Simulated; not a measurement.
# SnCoS4Cu2, a composed functional: a self-consistent calculation at fixed positions

Program: an electronic-structure code (development build), plane waves with its own PAW datasets. The cell is strained, with displaced atoms. It was generated, and needn't be a real material.

## Input

Lengths are in Å, energies in eV and positions fractional. Keys for the starting density, mixing and convergence are left out.

```yaml
crystal:
  lattice:
    - [0.031583, 5.383555, 0.077745]
    - [5.288275, 0.031583, 0.083329]
    - [2.576617, 2.62984, -4.961456]
  atoms:
    - { symbol: Sn, position: [0.499676, 0.513869, 0.992728] }
    - { symbol: Co, position: [0.021043, 0.014186, 0.978286] }
    - { symbol: S, position: [0.375728, 0.369246, 0.734018] }
    - { symbol: S, position: [0.642107, 0.108602, 0.242078] }
    - { symbol: S, position: [0.885436, 0.903537, 0.731766] }
    - { symbol: S, position: [0.096115, 0.628364, 0.274837] }
    - { symbol: Cu, position: [0.753174, 0.255557, 0.498008] }
    - { symbol: Cu, position: [0.252134, 0.757022, 0.481966] }
kpoints:
  mp_grid: { grid: [4, 4, 4], shift: [0.0, 0.5, 0.5] }
magnetization:
  spin_polarized: false
scf:
  occupations: { method: fermi_dirac }
  lower_state_search: "off"
hamiltonian:
  pseudopotentials: { kind: paw }
  xc: { exchange: { rpbe: 0.24, b88: 0.76 }, correlation: pbe }
basis:
  ecutwfc: 420
```

## Result

- Free energy: -28064.2160 eV per cell, -3508.0270 eV per atom (its zero depends on the PAW datasets)
- Energy extrapolated to zero smearing: -28064.1011 eV per cell
- Valence electrons: 93
- k-points at the start of the run: 32
- Spin: not polarised

Electrons near each atom are the smooth valence density's integral over a sphere (radii in Å: Sn 1.40, Co 1.39, S 1.32, Cu 1.40). The spheres may overlap, only waves up to 11 Å⁻¹ are summed, and the values aren't ionic charges.

| Atom | Electrons |
|---|---|
| Sn 1 | 12.52 |
| Co 2 | 16.96 |
| S 3 | 5.62 |
| S 4 | 5.51 |
| S 5 | 5.59 |
| S 6 | 5.63 |
| Cu 7 | 19.07 |
| Cu 8 | 18.98 |

Long-wave Fourier components of the smooth valence density, as its integral over the cell times exp(-iG·r), in electrons:

| h k l | d, Å | Re | Im |
|---|---|---|---|
| 0 0 1 | 5.038 | -9.43 | 0.42 |
| 1 0 0 | 4.806 | 5.09 | -1.26 |
| 0 1 0 | 4.744 | 5.19 | -0.71 |
| 1 0 1 | 4.690 | 2.69 | -0.62 |
| 0 1 1 | 4.620 | 7.21 | 0.79 |
| 1 1 1 | 3.792 | -8.33 | -1.60 |
| 1 -1 0 | 3.750 | -8.28 | -0.18 |
| 1 1 0 | 3.096 | 50.4 | 5.79 |
| 1 -1 1 | 3.011 | 49.1 | 15.2 |
| 1 -1 -1 | 3.005 | 49.5 | -13.3 |
| 1 1 2 | 2.968 | 49.7 | -7.46 |
| 1 0 -1 | 2.888 | 4.40 | -2.37 |
| 0 1 -1 | 2.877 | 2.40 | -2.00 |
| 1 0 2 | 2.812 | 7.54 | 1.55 |

This state isn't known to be the ground state.
